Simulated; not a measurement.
# Li2Tm2S4, r2SCAN: a self-consistent calculation at fixed positions

Program: an electronic-structure code (development build), plane waves with its own PAW datasets. The cell is a known structure type with other elements put in, at an estimated volume. It was generated, and needn't be a real material.

## Input

Lengths are in Å, energies in eV and positions fractional. Keys for the starting density, mixing and convergence are left out.

```yaml
crystal:
  lattice:
    - [3.51338467, 0.0, 0.0]
    - [0.0, 7.21471835, 0.0]
    - [0.0, 0.0, 5.73368334]
  atoms:
    - { symbol: Li, position: [0.0, 0.5, 0.0] }
    - { symbol: Li, position: [0.5, 0.75, 0.5] }
    - { symbol: Tm, position: [0.0, 0.0, 0.0] }
    - { symbol: Tm, position: [0.5, 0.25, 0.5] }
    - { symbol: S, position: [0.0, 0.46, 0.5] }
    - { symbol: S, position: [0.5, 0.21, 0.0] }
    - { symbol: S, position: [0.5, 0.79, 0.0] }
    - { symbol: S, position: [0.0, 0.04, 0.5] }
kpoints:
  mp_grid: { grid: [5, 3, 3], shift: [0.0, 0.5, 0.0] }
magnetization:
  spin_polarized: true
scf:
  occupations: { method: fermi_dirac }
hamiltonian:
  pseudopotentials: { kind: paw }
  xc: r2scan
basis:
  ecutwfc: 500
```

## Result

- Free energy: -29890.2338 eV per cell, -3736.2792 eV per atom (its zero depends on the PAW datasets)
- Energy extrapolated to zero smearing: -29890.2297 eV per cell
- Valence electrons: 76
- k-points at the start of the run: 23 (the crystal's symmetry wasn't imposed)
- Spin: collinear
- Total spin moment of the cell: about 0.0 μB

Electrons near each atom are the smooth valence density's integral over a sphere (radii in Å: Li 1.40, Tm 1.40, S 1.32). The spheres may overlap, only waves up to 11 Å⁻¹ are summed, and the values aren't ionic charges. The spin moments are the program's own, from other spheres that don't overlap.

| Atom | Electrons | Spin moment, μB |
|---|---|---|
| Li 1 | 2.46 | 0.01 |
| Li 2 | 2.46 | -0.01 |
| Tm 3 | 21.44 | 1.81 |
| Tm 4 | 21.44 | -1.81 |
| S 5 | 5.67 | -0.04 |
| S 6 | 5.73 | 0.03 |
| S 7 | 5.67 | 0.04 |
| S 8 | 5.73 | -0.03 |

Long-wave Fourier components of the smooth valence density, as its integral over the cell times exp(-iG·r), in electrons:

| h k l | d, Å | Re | Im |
|---|---|---|---|
| 0 1 0 | 7.215 | 21.1 | -21.1 |
| 0 1 1 | 4.489 | 18.8 | 18.8 |
| 0 1 -1 | 4.489 | 18.8 | 18.8 |
| 1 1 0 | 3.159 | 12.7 | 12.7 |
| 1 -1 0 | 3.159 | 12.7 | -12.7 |
| 0 2 1 | 3.053 | 25.5 | 0.00 |
| 0 2 -1 | 3.053 | 25.5 | 0.00 |
| 1 0 1 | 2.996 | 24.1 | 0.00 |
| 1 0 -1 | 2.996 | 24.1 | 0.00 |
| 0 0 2 | 2.867 | 44.4 | 0.00 |
| 1 1 1 | 2.767 | 12.0 | -12.0 |
| 1 1 -1 | 2.767 | 12.0 | -12.0 |
| 1 -1 1 | 2.767 | 12.0 | 12.0 |
| 1 -1 -1 | 2.767 | 12.0 | 12.0 |

This state isn't known to be the ground state. An open f shell has many self-consistent states, and a run often ends in a higher one.
